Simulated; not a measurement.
# SeRb2Cl6, r2SCAN: a self-consistent calculation at fixed positions

Program: an electronic-structure code (development build), plane waves with its own PAW datasets. The cell matches entry 1010186 of the Crystallography Open Database, at 0.989 times its volume per atom.

## Input

Lengths are in Å, energies in eV and positions fractional. Keys for the starting density, mixing and convergence are left out.

```yaml
crystal:
  lattice:
    - [0.0, 4.971367, 4.971367]
    - [4.971367, 0.0, 4.971367]
    - [4.971367, 4.971367, 0.0]
  atoms:
    - { symbol: Se, position: [0.0, 0.0, 0.0] }
    - { symbol: Rb, position: [0.25, 0.25, 0.25] }
    - { symbol: Rb, position: [0.75, 0.75, 0.75] }
    - { symbol: Cl, position: [0.76, 0.24, 0.24] }
    - { symbol: Cl, position: [0.24, 0.76, 0.24] }
    - { symbol: Cl, position: [0.24, 0.76, 0.76] }
    - { symbol: Cl, position: [0.76, 0.24, 0.76] }
    - { symbol: Cl, position: [0.24, 0.24, 0.76] }
    - { symbol: Cl, position: [0.76, 0.76, 0.24] }
kpoints:
  mp_grid: { grid: [3, 3, 3], shift: [0.0, 0.0, 0.0] }
magnetization:
  spin_polarized: false
scf:
  occupations: { method: fermi_dirac }
  lower_state_search: "off"
hamiltonian:
  pseudopotentials: { kind: paw }
  xc: r2scan
total_charge: -1
basis:
  ecutwfc: 500
```

## Result

- Free energy: -18541.3068 eV per cell, -2060.1452 eV per atom (its zero depends on the PAW datasets)
- Energy extrapolated to zero smearing: -18541.2537 eV per cell
- Valence electrons: 77
- k-points at the start of the run: 4
- Spin: not polarised

Electrons near each atom are the smooth valence density's integral over a sphere (radii in Å: Se 1.40, Rb 1.40, Cl 1.28). The spheres may overlap, only waves up to 11 Å⁻¹ are summed, and the values aren't ionic charges.

| Atom | Electrons |
|---|---|
| Se 1 | 15.12 |
| Rb 2 | 7.47 |
| Rb 3 | 7.47 |
| Cl 4 | 6.26 |
| Cl 5 | 6.26 |
| Cl 6 | 6.26 |
| Cl 7 | 6.26 |
| Cl 8 | 6.26 |
| Cl 9 | 6.26 |

Long-wave Fourier components of the smooth valence density, as its integral over the cell times exp(-iG·r), in electrons:

| h k l | d, Å | Re | Im |
|---|---|---|---|
| 0 1 0 | 5.740 | 16.1 | 0.00 |
| 1 0 0 | 5.740 | 16.1 | 0.00 |
| 1 1 1 | 5.740 | 16.1 | 0.00 |
| 0 0 1 | 5.740 | 16.1 | 0.00 |
| 0 1 1 | 4.971 | 11.7 | 0.00 |
| 1 0 1 | 4.971 | 11.7 | 0.00 |
| 1 1 0 | 4.971 | 11.7 | 0.00 |
| 0 1 -1 | 3.515 | 13.2 | 0.00 |
| 1 0 -1 | 3.515 | 13.2 | 0.00 |
| 1 1 2 | 3.515 | 13.2 | 0.00 |
| 1 2 1 | 3.515 | 13.2 | 0.00 |
| 1 -1 0 | 3.515 | 13.2 | 0.00 |
| 2 1 1 | 3.515 | 13.2 | 0.00 |
| 0 1 2 | 2.998 | 10.3 | 0.00 |

This state isn't known to be the ground state.
